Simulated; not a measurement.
# BiNaF6, r2SCAN50: a self-consistent calculation at fixed positions

Program: an electronic-structure code (development build), plane waves with its own PAW datasets. The cell matches entry 1527497 of the Crystallography Open Database, at 1.002 times its volume per atom.

## Input

Lengths are in Å, energies in eV and positions fractional. Keys for the starting density, mixing and convergence are left out.

```yaml
crystal:
  lattice:
    - [5.472548, 0.0, 0.0]
    - [-2.736274, 4.739368, 0.0]
    - [0.0, -3.159576, 5.057533]
  atoms:
    - { symbol: Bi, position: [0.0, 0.0, 0.0] }
    - { symbol: Na, position: [0.5, 0.0, 0.5] }
    - { symbol: F, position: [0.399, 0.214, 0.24] }
    - { symbol: F, position: [0.026, 0.425, 0.24] }
    - { symbol: F, position: [0.815, 0.841, 0.24] }
    - { symbol: F, position: [0.601, 0.786, 0.76] }
    - { symbol: F, position: [0.974, 0.575, 0.76] }
    - { symbol: F, position: [0.185, 0.159, 0.76] }
kpoints:
  mp_grid: { grid: [3, 3, 2], shift: [0, 0, 0] }
magnetization:
  spin_polarized: false
scf:
  occupations: { method: cold, width: 0.1239 }
hamiltonian:
  pseudopotentials: { kind: paw }
  xc: r2scan50
basis:
  ecutwfc: 500
```

## Result

The hybrid ran on the mesh above. Its free energy and density were then corrected to a 4×5×4 mesh, by adding the change that an r2SCAN run showed between the two meshes.

- Free energy: -18747.4727 eV per cell, -2343.4341 eV per atom (its zero depends on the PAW datasets)
- Valence electrons: 66
- k-points at the start of the run: 10
- Spin: not polarised

Electrons near each atom are the smooth valence density's integral over a sphere (radii in Å: Bi 1.40, Na 1.40, F 0.96). The spheres may overlap, only waves up to 11 Å⁻¹ are summed, and the values aren't ionic charges.

| Atom | Electrons |
|---|---|
| Bi 1 | 13.03 |
| Na 2 | 8.12 |
| F 3 | 6.75 |
| F 4 | 6.75 |
| F 5 | 6.75 |
| F 6 | 6.75 |
| F 7 | 6.75 |
| F 8 | 6.75 |

Long-wave Fourier components of the smooth valence density, as its integral over the cell times exp(-iG·r), in electrons:

| h k l | d, Å | Re | Im |
|---|---|---|---|
| 0 0 1 | 5.058 | 5.77 | 0.00 |
| 0 1 -1 | 4.524 | 10.3 | 0.00 |
| 1 0 0 | 4.524 | 10.3 | 0.00 |
| 1 -1 0 | 4.524 | 10.3 | 0.00 |
| 0 1 0 | 4.019 | 15.4 | 0.00 |
| 1 0 -1 | 4.019 | 15.4 | 0.00 |
| 1 -1 1 | 4.019 | 15.4 | 0.00 |
| 0 1 -2 | 2.961 | 16.4 | 0.00 |
| 1 0 1 | 2.961 | 16.4 | 0.00 |
| 1 -1 -1 | 2.961 | 16.4 | 0.00 |
| 1 1 -1 | 2.736 | -0.35 | 0.00 |
| 1 -2 1 | 2.736 | -0.35 | 0.00 |
| 2 -1 0 | 2.736 | -0.35 | 0.00 |
| 1 0 -2 | 2.556 | -5.77 | 0.00 |

This state isn't known to be the ground state.
